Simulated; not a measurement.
# KHGeGa, r2SCAN: a self-consistent calculation at fixed positions

Program: an electronic-structure code (development build), plane waves with its own PAW datasets. The cell is a known structure type with other elements put in, at an estimated volume. It was generated, and needn't be a real material.

## Input

Lengths are in Å, energies in eV and positions fractional. Keys for the starting density, mixing and convergence are left out.

```yaml
crystal:
  lattice:
    - [4.304971, 0.0, 0.0]
    - [-2.152486, 3.728216, 0.0]
    - [0.0, 0.0, 5.274553]
  atoms:
    - { symbol: K, position: [0.0, 0.0, 0.0] }
    - { symbol: H, position: [0.6667, 0.3333, 0.8759] }
    - { symbol: Ge, position: [0.3333, 0.6667, 0.4555] }
    - { symbol: Ga, position: [0.6667, 0.3333, 0.5423] }
kpoints:
  mp_grid: { grid: [5, 5, 4], shift: [0.0, 0.0, 0.0] }
magnetization:
  spin_polarized: false
scf:
  occupations: { method: cold, width: 0.0455 }
  lower_state_search: "off"
hamiltonian:
  pseudopotentials: { kind: paw }
  xc: r2scan
basis:
  ecutwfc: 500
```

## Result

- Free energy: -9651.7762 eV per cell, -2412.9441 eV per atom (its zero depends on the PAW datasets)
- Energy extrapolated to zero smearing: -9651.7750 eV per cell
- Valence electrons: 37
- k-points at the start of the run: 33
- Spin: not polarised

Electrons near each atom are the smooth valence density's integral over a sphere (radii in Å: K 1.40, H 0.66, Ge 1.40, Ga 1.40). The spheres may overlap, only waves up to 11 Å⁻¹ are summed, and the values aren't ionic charges.

| Atom | Electrons |
|---|---|
| K 1 | 7.87 |
| H 2 | 0.64 |
| Ge 3 | 12.90 |
| Ga 4 | 12.11 |

Long-wave Fourier components of the smooth valence density, as its integral over the cell times exp(-iG·r), in electrons:

| h k l | d, Å | Re | Im |
|---|---|---|---|
| 0 0 1 | 5.275 | -14.9 | 0.24 |
| 0 1 0 | 3.728 | -4.93 | -0.07 |
| 1 0 0 | 3.728 | -4.93 | 0.07 |
| 1 -1 0 | 3.728 | -4.94 | -0.07 |
| 0 1 1 | 3.045 | 18.8 | -1.04 |
| 0 1 -1 | 3.045 | 9.07 | -0.81 |
| 1 0 1 | 3.045 | 9.07 | 0.81 |
| 1 0 -1 | 3.045 | 18.8 | 1.04 |
| 1 -1 1 | 3.045 | 18.8 | -1.04 |
| 1 -1 -1 | 3.045 | 9.09 | -0.81 |
| 0 0 2 | 2.637 | 19.3 | 1.20 |
| 0 1 2 | 2.153 | -9.37 | -0.25 |
| 0 1 -2 | 2.153 | 3.25 | 0.66 |
| 1 0 2 | 2.153 | 3.25 | -0.66 |

This state isn't known to be the ground state.
